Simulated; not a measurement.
# NaSb, PBE: a self-consistent calculation at fixed positions

Program: an electronic-structure code (development build), plane waves with its own PAW datasets. The cell is a known structure type with other elements put in, then strained and with its atoms displaced. It was generated, and needn't be a real material.

## Input

Lengths are in Å, energies in eV and positions fractional. Keys for the starting density, mixing and convergence are left out.

```yaml
crystal:
  lattice:
    - [-0.03795, 2.867372, 3.001686]
    - [2.972948, -0.083917, 3.047653]
    - [2.905666, 2.846057, -0.016635]
  atoms:
    - { symbol: Na, position: [0.02919, 0.969968, 0.019058] }
    - { symbol: Sb, position: [0.497783, 0.521261, 0.491008] }
kpoints:
  mp_grid: { grid: [5, 5, 5], shift: [0.5, 0.5, 0.5] }
magnetization:
  spin_polarized: false
scf:
  occupations: { method: fermi_dirac, width: 0.0304 }
  lower_state_search: "off"
hamiltonian:
  pseudopotentials: { kind: paw }
  xc: pbe
basis:
  ecutwfc: 420
```

## Result

- Free energy: -7970.2305 eV per cell, -3985.1152 eV per atom (its zero depends on the PAW datasets)
- Energy extrapolated to zero smearing: -7970.2275 eV per cell
- Valence electrons: 24
- k-points at the start of the run: 63
- Spin: not polarised

Electrons near each atom are the smooth valence density's integral over a sphere (radii in Å: Na 1.40, Sb 1.40). The spheres may overlap, only waves up to 11 Å⁻¹ are summed, and the values aren't ionic charges.

| Atom | Electrons |
|---|---|
| Na 1 | 8.48 |
| Sb 2 | 13.01 |

Long-wave Fourier components of the smooth valence density, as its integral over the cell times exp(-iG·r), in electrons:

| h k l | d, Å | Re | Im |
|---|---|---|---|
| 0 1 0 | 3.497 | -2.91 | 2.65 |
| 1 0 0 | 3.426 | -2.91 | -1.42 |
| 0 0 1 | 3.390 | -2.79 | -1.38 |
| 1 1 1 | 3.365 | -2.78 | -0.18 |
| 1 1 0 | 3.032 | 15.5 | -1.03 |
| 0 1 1 | 2.957 | 15.2 | -0.22 |
| 1 0 1 | 2.897 | 14.7 | -1.34 |
| 1 2 1 | 2.127 | 11.7 | -0.82 |
| 0 1 -1 | 2.117 | 11.4 | 0.50 |
| 1 0 -1 | 2.107 | 11.7 | -0.62 |
| 1 -1 0 | 2.107 | 11.3 | -1.09 |
| 2 1 1 | 2.073 | 11.3 | -1.90 |
| 1 1 2 | 2.033 | 11.2 | -1.29 |
| 1 2 0 | 1.838 | -0.21 | 2.29 |

This state isn't known to be the ground state.
